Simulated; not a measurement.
# PbCd4P3, HSE06: a self-consistent calculation at fixed positions

Program: an electronic-structure code (development build), plane waves with its own PAW datasets. The cell is a known structure type with other elements put in, then strained and with its atoms displaced. It was generated, and needn't be a real material.

## Input

Lengths are in Å, energies in eV and positions fractional. Keys for the starting density, mixing and convergence are left out.

```yaml
crystal:
  lattice:
    - [4.205223, -0.054058, -0.163403]
    - [-2.149427, 3.652843, 0.17915]
    - [-2.567886, 1.54529, 12.537493]
  atoms:
    - { symbol: Pb, position: [0.486851, 0.52555, 0.499329] }
    - { symbol: Cd, position: [0.083624, 0.897114, 0.257752] }
    - { symbol: Cd, position: [0.840164, 0.0096, 0.726226] }
    - { symbol: Cd, position: [0.271725, 0.667608, 0.920388] }
    - { symbol: Cd, position: [0.687171, 0.32879, 0.114076] }
    - { symbol: P, position: [0.180999, 0.869263, 0.703662] }
    - { symbol: P, position: [0.851277, 0.267272, 0.3032] }
    - { symbol: P, position: [0.017093, 0.04507, 0.993925] }
kpoints:
  mp_grid: { grid: [3, 3, 1], shift: [0, 0, 0] }
magnetization:
  spin_polarized: false
scf:
  occupations: { method: fermi_dirac }
hamiltonian:
  pseudopotentials: { kind: paw }
  xc: hse06
basis:
  ecutwfc: 420
```

## Result

The hybrid ran on the mesh above. Its free energy and density were then corrected to a 5×5×2 mesh, by adding the change that a PBE run showed between the two meshes.

- Free energy: -47207.0353 eV per cell, -5900.8794 eV per atom (its zero depends on the PAW datasets)
- Valence electrons: 109
- k-points at the start of the run: 5
- Spin: not polarised

Electrons near each atom are the smooth valence density's integral over a sphere (radii in Å: Pb 1.40, Cd 1.40, P 1.39). The spheres may overlap, only waves up to 11 Å⁻¹ are summed, and the values aren't ionic charges.

| Atom | Electrons |
|---|---|
| Pb 1 | 11.78 |
| Cd 2 | 18.96 |
| Cd 3 | 19.27 |
| Cd 4 | 18.84 |
| Cd 5 | 18.83 |
| P 6 | 5.47 |
| P 7 | 4.78 |
| P 8 | 4.60 |

Long-wave Fourier components of the smooth valence density, as its integral over the cell times exp(-iG·r), in electrons:

| h k l | d, Å | Re | Im |
|---|---|---|---|
| 0 0 1 | 12.384 | 16.3 | -3.43 |
| 0 0 2 | 6.192 | -13.7 | -5.53 |
| 0 0 3 | 4.128 | -0.18 | 3.89 |
| 1 -1 -1 | 3.682 | 11.5 | -6.60 |
| 0 1 1 | 3.589 | -13.0 | 5.28 |
| 0 1 0 | 3.587 | 7.55 | 7.91 |
| 1 0 0 | 3.565 | 9.50 | 2.73 |
| 1 0 -1 | 3.555 | 2.09 | -1.24 |
| 1 -1 0 | 3.538 | -0.51 | -1.86 |
| 1 -1 -2 | 3.521 | 8.83 | 10.7 |
| 0 1 2 | 3.322 | -58.5 | -4.87 |
| 0 1 -1 | 3.318 | 4.25 | -6.09 |
| 1 0 1 | 3.310 | 2.12 | -5.80 |
| 1 0 -2 | 3.286 | -56.0 | -13.9 |

This state isn't known to be the ground state.
